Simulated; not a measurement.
# Cu4O2Cl4, a composed functional: a self-consistent calculation at fixed positions

Program: an electronic-structure code (development build), plane waves with its own PAW datasets. The cell matches entry 2002180 of the Crystallography Open Database, at 0.982 times its volume per atom.

## Input

Lengths are in Å, energies in eV and positions fractional. Keys for the starting density, mixing and convergence are left out.

```yaml
crystal:
  lattice:
    - [0.0, 4.77174, 3.707875]
    - [0.0, -4.77174, 3.707875]
    - [4.819442, 0.0, -3.707875]
  atoms:
    - { symbol: Cu, position: [0.0, 0.0, 0.0] }
    - { symbol: Cu, position: [0.5, 0.0, 0.5] }
    - { symbol: Cu, position: [0.5, 0.0, 0.0] }
    - { symbol: Cu, position: [0.5, 0.5, 0.5] }
    - { symbol: O, position: [0.375, 0.125, 0.25] }
    - { symbol: O, position: [0.625, 0.875, 0.75] }
    - { symbol: Cl, position: [0.074, 0.824, 0.648] }
    - { symbol: Cl, position: [0.676, 0.426, 0.852] }
    - { symbol: Cl, position: [0.926, 0.176, 0.352] }
    - { symbol: Cl, position: [0.324, 0.574, 0.148] }
kpoints:
  mp_grid: { grid: [2, 2, 2], shift: [0, 0, 0] }
magnetization:
  spin_polarized: false
scf:
  occupations: { method: methfessel_paxton, width: 0.0239 }
hamiltonian:
  pseudopotentials: { kind: paw }
  xc:
    exchange: hjs_pbesol
    correlation: pbesol
    exx: { coeff: 0.329, omega: 0.251 }
basis:
  ecutwfc: 420
```

## Result

The hybrid ran on the mesh above. Its free energy and density were then corrected to a 4×4×4 mesh, by adding the change that a PBEsol run showed between the two meshes.

- Free energy: -31805.8237 eV per cell, -3180.5824 eV per atom (its zero depends on the PAW datasets)
- Valence electrons: 116
- k-points at the start of the run: 5
- Spin: not polarised

Electrons near each atom are the smooth valence density's integral over a sphere (radii in Å: Cu 1.40, O 0.95, Cl 1.28). The spheres may overlap, only waves up to 11 Å⁻¹ are summed, and the values aren't ionic charges.

| Atom | Electrons |
|---|---|
| Cu 1 | 18.88 |
| Cu 2 | 18.88 |
| Cu 3 | 18.88 |
| Cu 4 | 18.88 |
| O 5 | 5.69 |
| O 6 | 5.69 |
| Cl 7 | 6.24 |
| Cl 8 | 6.24 |
| Cl 9 | 6.24 |
| Cl 10 | 6.24 |

Long-wave Fourier components of the smooth valence density, as the integral over the cell of the density times exp(-iG·r), in electrons:

| h k l | d, Å | Re | Im |
|---|---|---|---|
| 0 1 0 | 5.005 | 36.7 | 0.00 |
| 0 1 -1 | 5.005 | 36.7 | 0.00 |
| 1 0 0 | 5.005 | -36.7 | 0.00 |
| 1 0 -1 | 5.005 | 36.7 | 0.00 |
| 1 -1 1 | 3.391 | 3.58 | 0.00 |
| 1 -1 -1 | 3.391 | -3.58 | 0.00 |
| 1 1 0 | 2.939 | 2.12 | 0.00 |
| 1 1 -2 | 2.939 | -2.12 | 0.00 |
| 0 2 -1 | 2.928 | 22.2 | 0.00 |
| 2 0 -1 | 2.928 | -22.2 | 0.00 |
| 0 1 1 | 2.817 | 14.9 | 0.00 |
| 0 1 -2 | 2.817 | 14.9 | 0.00 |
| 1 0 1 | 2.817 | 14.9 | 0.00 |
| 1 0 -2 | 2.817 | -14.9 | 0.00 |

This state isn't known to be the ground state.
